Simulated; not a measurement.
# IYO4Bi2, r2SCAN: a self-consistent calculation at fixed positions

Program: an electronic-structure code (development build), plane waves with its own PAW datasets. The cell is a known structure type with other elements put in, at an estimated volume. It was generated, and needn't be a real material.

## Input

Lengths are in Å, energies in eV and positions fractional. Keys for the starting density, mixing and convergence are left out.

```yaml
crystal:
  lattice:
    - [4.009362, 0.0, 0.0]
    - [0.0, 4.009362, 0.0]
    - [0.0, 0.0, 9.478181]
  atoms:
    - { symbol: I, position: [0.0, 0.0, 0.5] }
    - { symbol: "Y", position: [0.0, 0.0, 0.0] }
    - { symbol: O, position: [0.5, 0.0, 0.85] }
    - { symbol: O, position: [0.0, 0.5, 0.85] }
    - { symbol: O, position: [0.5, 0.0, 0.15] }
    - { symbol: O, position: [0.0, 0.5, 0.15] }
    - { symbol: Bi, position: [0.5, 0.5, 0.728] }
    - { symbol: Bi, position: [0.5, 0.5, 0.272] }
kpoints:
  mp_grid: { grid: [5, 5, 2], shift: [0.5, 0.5, 0.0] }
magnetization:
  spin_polarized: false
scf:
  occupations: { method: cold, width: 0.0186 }
  lower_state_search: "off"
hamiltonian:
  pseudopotentials: { kind: paw }
  xc: r2scan
basis:
  ecutwfc: 500
```

## Result

- Free energy: -38490.1161 eV per cell, -4811.2645 eV per atom (its zero depends on the PAW datasets)
- Energy extrapolated to zero smearing: -38490.1161 eV per cell
- Valence electrons: 82
- k-points at the start of the run: 12
- Spin: not polarised

Electrons near each atom are the smooth valence density's integral over a sphere (radii in Å: I 1.40, Y 1.40, O 0.95, Bi 1.40). The spheres may overlap, only waves up to 11 Å⁻¹ are summed, and the values aren't ionic charges.

| Atom | Electrons |
|---|---|
| I 1 | 15.15 |
| Y 2 | 8.70 |
| O 3 | 5.66 |
| O 4 | 5.66 |
| O 5 | 5.66 |
| O 6 | 5.66 |
| Bi 7 | 12.59 |
| Bi 8 | 12.59 |

Long-wave Fourier components of the smooth valence density, as the integral over the cell of the density times exp(-iG·r), in electrons:

| h k l | d, Å | Re | Im |
|---|---|---|---|
| 0 0 1 | 9.478 | 3.98 | 0.00 |
| 0 0 2 | 4.739 | -6.83 | 0.00 |
| 0 1 0 | 4.009 | -0.56 | 0.00 |
| 1 0 0 | 4.009 | -0.56 | 0.00 |
| 0 1 1 | 3.693 | -2.73 | 0.00 |
| 0 1 -1 | 3.693 | -2.73 | 0.00 |
| 1 0 1 | 3.693 | -2.73 | 0.00 |
| 1 0 -1 | 3.693 | -2.73 | 0.00 |
| 0 0 3 | 3.159 | -16.2 | 0.00 |
| 0 1 2 | 3.061 | 31.0 | 0.00 |
| 0 1 -2 | 3.061 | 31.0 | 0.00 |
| 1 0 2 | 3.061 | 31.0 | 0.00 |
| 1 0 -2 | 3.061 | 31.0 | 0.00 |
| 1 1 0 | 2.835 | 11.7 | 0.00 |

This state isn't known to be the ground state.
